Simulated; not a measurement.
# FeC2N2S, PBE: a self-consistent calculation at fixed positions

Program: an electronic-structure code (development build), plane waves with its own PAW datasets. The cell is a crystal's, with a point defect. It was generated, and needn't be a real material.

## Input

Lengths are in Å, energies in eV and positions fractional. Keys for the starting density, mixing and convergence are left out.

```yaml
crystal:
  lattice:
    - [0.036314, 3.824129, -0.008901]
    - [5.442533, -1.860486, 0.005615]
    - [1.642912, 0.029699, -6.223467]
  atoms:
    - { symbol: Fe, position: [0.008514, 0.001796, 0.998708], spin: 4.0 }
    - { symbol: C, position: [0.756021, 0.516637, 0.781522] }
    - { symbol: C, position: [0.23678, 0.477924, 0.225807] }
    - { symbol: "N", position: [0.85132, 0.718144, 0.816716] }
    - { symbol: "N", position: [0.144433, 0.284996, 0.178718] }
    - { symbol: S, position: [0.621915, 0.219969, 0.736001] }
kpoints:
  mp_grid: { grid: [5, 4, 3], shift: [0.0, 0.5, 0.0] }
magnetization:
  spin_polarized: true
scf:
  occupations: { method: fermi_dirac }
hamiltonian:
  pseudopotentials: { kind: paw }
  xc: pbe
total_charge: -1
basis:
  ecutwfc: 420
```

## Result

- Free energy: -6646.1687 eV per cell, -1107.6948 eV per atom (its zero depends on the PAW datasets)
- Energy extrapolated to zero smearing: -6646.1384 eV per cell
- Valence electrons: 41
- k-points at the start of the run: 30
- Spin: collinear
- Total spin moment of the cell: about 3.0 μB

Electrons near each atom are the smooth valence density's integral over a sphere (radii in Å: Fe 1.40, C 1.06, N 1.02, S 1.32). The spheres may overlap, only waves up to 11 Å⁻¹ are summed, and the values aren't ionic charges. The spin moments are the program's own, from other spheres that don't overlap.

| Atom | Electrons | Spin moment, μB |
|---|---|---|
| Fe 1 | 15.18 | 2.63 |
| C 2 | 4.76 | -0.01 |
| C 3 | 4.51 | 0.00 |
| N 4 | 5.32 | 0.01 |
| N 5 | 5.35 | 0.00 |
| S 6 | 5.58 | 0.03 |

Long-wave Fourier components of the smooth valence density, as its integral over the cell times exp(-iG·r), in electrons:

| h k l | d, Å | Re | Im |
|---|---|---|---|
| 0 0 1 | 6.224 | 19.2 | 4.93 |
| 0 1 0 | 5.279 | 6.46 | -4.83 |
| 0 1 1 | 4.654 | 7.60 | 1.28 |
| 1 0 0 | 3.615 | 15.0 | 1.57 |
| 0 1 -1 | 3.599 | 15.0 | -0.93 |
| 1 -1 0 | 3.576 | 15.0 | -2.16 |
| 1 0 1 | 3.258 | 1.86 | -2.81 |
| 1 -1 -1 | 3.216 | 2.65 | 1.64 |
| 0 0 2 | 3.112 | 0.05 | -0.11 |
| 0 1 2 | 3.041 | 10.5 | 2.32 |
| 1 0 -1 | 3.009 | 24.5 | 1.07 |
| 1 -1 1 | 2.996 | 24.1 | -2.05 |
| 0 2 1 | 2.689 | 13.1 | -2.22 |
| 0 2 0 | 2.640 | 6.80 | -1.03 |

This state isn't known to be the ground state.
